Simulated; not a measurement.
# Y3IrIn, PBE: a self-consistent calculation at fixed positions

Program: an electronic-structure code (development build), plane waves with its own PAW datasets. The cell is disordered. It was generated, and needn't be a real material.

## Input

Lengths are in Å, energies in eV and positions fractional. Keys for the starting density, mixing and convergence are left out.

```yaml
crystal:
  lattice:
    - [4.677517, 0.481743, -0.553462]
    - [-0.130942, 4.730305, 0.537075]
    - [-0.445511, 0.658413, 5.963405]
  atoms:
    - { symbol: "Y", position: [0.056338, 0.100955, 0.536434] }
    - { symbol: "Y", position: [0.474804, 0.180735, 0.174638] }
    - { symbol: "Y", position: [0.497403, 0.575249, 0.52382] }
    - { symbol: Ir, position: [0.061781, 0.524631, 0.808575] }
    - { symbol: In, position: [0.679776, 0.895074, 0.865027] }
kpoints:
  mp_grid: { grid: [4, 4, 3], shift: [0.5, 0.0, 0.0] }
magnetization:
  spin_polarized: false
scf:
  occupations: { method: fermi_dirac }
  lower_state_search: "off"
hamiltonian:
  pseudopotentials: { kind: paw }
  xc: pbe
basis:
  ecutwfc: 420
```

## Result

- Free energy: -29077.8414 eV per cell, -5815.5683 eV per atom (its zero depends on the PAW datasets)
- Energy extrapolated to zero smearing: -29077.7414 eV per cell
- Valence electrons: 63
- k-points at the start of the run: 24
- Spin: not polarised

Electrons near each atom are the smooth valence density's integral over a sphere (radii in Å: Y 1.40, Ir 1.40, In 1.40). The spheres may overlap, only waves up to 11 Å⁻¹ are summed, and the values aren't ionic charges.

| Atom | Electrons |
|---|---|
| Y 1 | 9.10 |
| Y 2 | 9.07 |
| Y 3 | 9.10 |
| Ir 4 | 16.00 |
| In 5 | 11.68 |

Long-wave Fourier components of the smooth valence density, as its integral over the cell times exp(-iG·r), in electrons:

| h k l | d, Å | Re | Im |
|---|---|---|---|
| 0 0 1 | 5.751 | -0.53 | 17.5 |
| 1 0 0 | 4.634 | 0.16 | -0.04 |
| 0 1 0 | 4.618 | -2.80 | 0.24 |
| 0 1 1 | 4.108 | -8.88 | -5.87 |
| 1 0 -1 | 4.014 | 1.25 | -8.50 |
| 1 1 0 | 3.457 | -11.9 | 7.05 |
| 1 0 1 | 3.304 | -2.88 | 17.3 |
| 0 1 -1 | 3.244 | 11.5 | 9.18 |
| 1 -1 -1 | 3.149 | 0.36 | 4.48 |
| 1 -1 0 | 3.112 | 0.15 | 8.70 |
| 1 1 1 | 3.004 | -18.4 | 3.65 |
| 1 1 -1 | 2.923 | -13.7 | 21.0 |
| 0 0 2 | 2.875 | -1.57 | 5.62 |
| 0 1 2 | 2.752 | -4.81 | -2.15 |

This state isn't known to be the ground state.
